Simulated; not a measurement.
# Li2HoTeO6, PBE +U: a self-consistent calculation at fixed positions

Program: an electronic-structure code (development build), plane waves with its own PAW datasets. The cell is a known structure type with other elements put in, at an estimated volume. It was generated, and needn't be a real material.

## Input

Lengths are in Å, energies in eV and positions fractional. Keys for the starting density, mixing and convergence are left out.

```yaml
crystal:
  lattice:
    - [5.34124383, 0.0, 0.0]
    - [-2.67062191, 4.62565973, 0.0]
    - [-2.67062191, 1.54188691, 4.76670861]
  atoms:
    - { symbol: Li, position: [0.29, 0.71, 0.87] }
    - { symbol: Li, position: [0.76, 0.24, 0.28] }
    - { symbol: Ho, position: [0.993, 0.007, 0.979], spin: 4.0 }
    - { symbol: Te, position: [0.5, 0.5, 0.5] }
    - { symbol: O, position: [0.126, 0.278, 0.231] }
    - { symbol: O, position: [0.722, 0.617, 0.231] }
    - { symbol: O, position: [0.383, 0.874, 0.231] }
    - { symbol: O, position: [0.228, 0.386, 0.728] }
    - { symbol: O, position: [0.614, 0.114, 0.728] }
    - { symbol: O, position: [0.886, 0.772, 0.728] }
kpoints:
  mp_grid: { grid: [4, 4, 4], shift: [0.0, 0.0, 0.5] }
magnetization:
  spin_polarized: true
scf:
  occupations: { method: methfessel_paxton, width: 0.0368 }
hamiltonian:
  pseudopotentials: { kind: paw }
  xc: pbe
  hubbard:
    projectors: all-electron-ortho-atomic
    sites: [{ species: Ho, l: f, u_eff: 6.34 }]
basis:
  ecutwfc: 420
```

## Result

- Free energy: -22114.2059 eV per cell, -2211.4206 eV per atom (its zero depends on the PAW datasets)
- Energy extrapolated to zero smearing: -22114.2060 eV per cell
- Valence electrons: 79
- k-points at the start of the run: 32 (the crystal's symmetry wasn't imposed)
- Spin: collinear
- Total spin moment of the cell: about 5.0 μB

Electrons near each atom are the smooth valence density's integral over a sphere (radii in Å: Li 1.40, Ho 1.40, Te 1.40, O 0.95). The spheres may overlap, only waves up to 11 Å⁻¹ are summed, and the values aren't ionic charges. The spin moments are the program's own, from other spheres that don't overlap.

| Atom | Electrons | Spin moment, μB |
|---|---|---|
| Li 1 | 3.13 | 0.00 |
| Li 2 | 3.15 | 0.00 |
| Ho 3 | 19.53 | 4.00 |
| Te 4 | 14.37 | -0.01 |
| O 5 | 5.66 | 0.15 |
| O 6 | 5.65 | 0.20 |
| O 7 | 5.66 | 0.15 |
| O 8 | 5.67 | 0.14 |
| O 9 | 5.68 | 0.09 |
| O 10 | 5.68 | 0.08 |

Eigenvalues of the Hubbard occupation matrices (spin up; spin down):

- Ho 3 4f: 1.00 1.00 1.00 1.00 1.00 1.00 1.00; 0.01 0.01 0.03 0.03 0.90 0.99 1.00

Long-wave Fourier components of the smooth valence density, as its integral over the cell times exp(-iG·r), in electrons:

| h k l | d, Å | Re | Im |
|---|---|---|---|
| 0 0 1 | 4.767 | 5.46 | 1.60 |
| 0 1 0 | 4.401 | 3.94 | -0.36 |
| 1 0 0 | 4.401 | 3.93 | 0.36 |
| 1 -1 -1 | 4.401 | 3.91 | -0.36 |
| 0 1 1 | 3.884 | 25.9 | 4.91 |
| 1 0 -1 | 3.884 | 25.9 | -4.91 |
| 1 -1 0 | 3.884 | 25.9 | 4.90 |
| 0 1 -1 | 2.829 | 20.8 | -1.38 |
| 1 0 1 | 2.829 | 20.7 | 1.37 |
| 1 -1 -2 | 2.829 | 20.8 | -1.38 |
| 1 1 0 | 2.671 | 12.3 | 0.31 |
| 1 -2 -1 | 2.671 | 12.4 | 0.34 |
| 2 -1 -1 | 2.671 | 12.4 | -0.33 |
| 0 1 2 | 2.433 | 2.82 | 3.35 |

This state isn't known to be the ground state. An open f shell has many self-consistent states, and a run often ends in a higher one.
